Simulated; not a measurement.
# Li4Be2Si2O8, PBE: a self-consistent calculation at fixed positions

Program: an electronic-structure code (development build), plane waves with its own PAW datasets. The cell matches entry 9013066 of the Crystallography Open Database, at 0.985 times its volume per atom.

## Input

Lengths are in Å, energies in eV and positions fractional. Keys for the starting density, mixing and convergence are left out.

```yaml
crystal:
  lattice:
    - [4.656799, 0.0, 0.0]
    - [0.0, 4.92546, 0.0]
    - [-0.035135, 0.0, 6.099511]
  atoms:
    - { symbol: Li, position: [0.0, 0.162, 0.56] }
    - { symbol: Li, position: [0.5, 0.838, 0.06] }
    - { symbol: Li, position: [0.5, 0.325, 0.735] }
    - { symbol: Li, position: [0.0, 0.675, 0.235] }
    - { symbol: Be, position: [0.52, 0.33, 0.245] }
    - { symbol: Be, position: [0.02, 0.67, 0.745] }
    - { symbol: Si, position: [0.0, 0.17, 0.0] }
    - { symbol: Si, position: [0.5, 0.83, 0.5] }
    - { symbol: O, position: [0.355, 0.16, 0.05] }
    - { symbol: O, position: [0.855, 0.84, 0.55] }
    - { symbol: O, position: [0.42, 0.15, 0.455] }
    - { symbol: O, position: [0.92, 0.85, 0.955] }
    - { symbol: O, position: [0.42, 0.65, 0.235] }
    - { symbol: O, position: [0.92, 0.35, 0.735] }
    - { symbol: O, position: [0.845, 0.345, 0.205] }
    - { symbol: O, position: [0.345, 0.655, 0.705] }
kpoints:
  mp_grid: { grid: [4, 4, 3], shift: [0.0, 0.0, 0.0] }
magnetization:
  spin_polarized: false
scf:
  occupations: { method: methfessel_paxton, width: 0.092 }
  lower_state_search: "off"
hamiltonian:
  pseudopotentials: { kind: paw }
  xc: pbe
basis:
  ecutwfc: 420
```

## Result

- Free energy: -6832.9206 eV per cell, -427.0575 eV per atom (its zero depends on the PAW datasets)
- Energy extrapolated to zero smearing: -6832.9206 eV per cell
- Valence electrons: 72
- k-points at the start of the run: 21
- Spin: not polarised

Electrons near each atom are the smooth valence density's integral over a sphere (radii in Å: Li 1.40, Be 1.31, Si 1.40, O 0.95). The spheres may overlap, only waves up to 11 Å⁻¹ are summed, and the values aren't ionic charges.

| Atom | Electrons |
|---|---|
| Li 1 | 5.76 |
| Li 2 | 5.76 |
| Li 3 | 3.91 |
| Li 4 | 3.91 |
| Be 5 | 4.86 |
| Be 6 | 4.86 |
| Si 7 | 6.03 |
| Si 8 | 6.03 |
| O 9 | 5.89 |
| O 10 | 5.89 |
| O 11 | 5.90 |
| O 12 | 5.90 |
| O 13 | 5.87 |
| O 14 | 5.87 |
| O 15 | 5.90 |
| O 16 | 5.90 |

Long-wave Fourier components of the smooth valence density, as its integral over the cell times exp(-iG·r), in electrons:

| h k l | d, Å | Re | Im |
|---|---|---|---|
| 0 1 0 | 4.926 | 1.08 | 0.00 |
| 0 1 1 | 3.832 | -1.21 | -0.89 |
| 0 1 -1 | 3.832 | 1.21 | -0.89 |
| 1 0 -1 | 3.712 | 3.26 | -7.84 |
| 1 0 1 | 3.691 | 2.18 | 5.67 |
| 1 1 0 | 3.384 | 0.31 | -0.39 |
| 1 -1 0 | 3.384 | -0.31 | 0.39 |
| 0 0 2 | 3.050 | -1.72 | -10.7 |
| 1 1 -1 | 2.964 | 3.66 | -4.53 |
| 1 -1 -1 | 2.964 | 3.66 | -4.53 |
| 1 1 1 | 2.954 | -3.33 | 0.07 |
| 1 -1 1 | 2.954 | -3.33 | 0.07 |
| 0 1 2 | 2.593 | 20.2 | 2.51 |
| 0 1 -2 | 2.593 | 20.2 | -2.51 |

This state isn't known to be the ground state.
